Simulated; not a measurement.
# Ca2Al4, a composed functional: a self-consistent calculation at fixed positions

Program: an electronic-structure code (development build), plane waves with its own PAW datasets. The cell is strained, with displaced atoms. It was generated, and needn't be a real material.

## Input

Lengths are in Å, energies in eV and positions fractional. Keys for the starting density, mixing and convergence are left out.

```yaml
crystal:
  lattice:
    - [-0.002865, 4.07231, 4.066245]
    - [4.068878, -0.001811, 4.06519]
    - [4.066851, 4.069229, 0.000216]
  atoms:
    - { symbol: Ca, position: [0.129115, 0.153762, 0.136904] }
    - { symbol: Ca, position: [0.925486, 0.876066, 0.857912] }
    - { symbol: Al, position: [0.546588, 0.469658, 0.476322] }
    - { symbol: Al, position: [0.948467, 0.558713, 0.463546] }
    - { symbol: Al, position: [0.489685, 0.517939, 0.014856] }
    - { symbol: Al, position: [0.464043, 0.974056, 0.532064] }
kpoints:
  mp_grid: { grid: [2, 2, 2], shift: [0, 0, 0] }
magnetization:
  spin_polarized: false
scf:
  occupations: { method: fermi_dirac }
hamiltonian:
  pseudopotentials: { kind: paw }
  xc: { preset: r2scan0, exx: 0.3 }
basis:
  ecutwfc: 500
```

## Result

The hybrid ran on the mesh above. Its free energy and density were then corrected to a 4×4×4 mesh, by adding the change that an r2SCAN run showed between the two meshes.

- Free energy: -5804.7695 eV per cell, -967.4616 eV per atom (its zero depends on the PAW datasets)
- Valence electrons: 32
- k-points at the start of the run: 8
- Spin: not polarised

Electrons near each atom are the smooth valence density's integral over a sphere (radii in Å: Ca 1.40, Al 1.40). The spheres may overlap, only waves up to 11 Å⁻¹ are summed, and the values aren't ionic charges.

| Atom | Electrons |
|---|---|
| Ca 1 | 8.43 |
| Ca 2 | 8.45 |
| Al 3 | 2.02 |
| Al 4 | 2.04 |
| Al 5 | 1.99 |
| Al 6 | 2.04 |

Long-wave Fourier components of the smooth valence density, as the integral over the cell of the density times exp(-iG·r), in electrons:

| h k l | d, Å | Re | Im |
|---|---|---|---|
| 1 0 0 | 4.701 | 8.75 | -1.57 |
| 0 1 0 | 4.699 | 6.54 | -0.17 |
| 1 1 1 | 4.697 | -7.47 | 3.05 |
| 0 0 1 | 4.696 | 6.46 | -0.30 |
| 1 0 1 | 4.072 | 0.96 | -0.98 |
| 0 1 1 | 4.069 | -2.56 | 0.85 |
| 1 1 0 | 4.066 | 0.89 | -0.90 |
| 1 -1 0 | 2.880 | 10.4 | -1.23 |
| 2 1 1 | 2.877 | -9.73 | 4.33 |
| 1 1 2 | 2.877 | -10.2 | 2.24 |
| 0 1 -1 | 2.877 | 10.5 | -1.59 |
| 1 0 -1 | 2.876 | 10.1 | -2.09 |
| 1 2 1 | 2.876 | -9.93 | 4.00 |
| 2 0 1 | 2.456 | -4.93 | 1.58 |

This state isn't known to be the ground state.
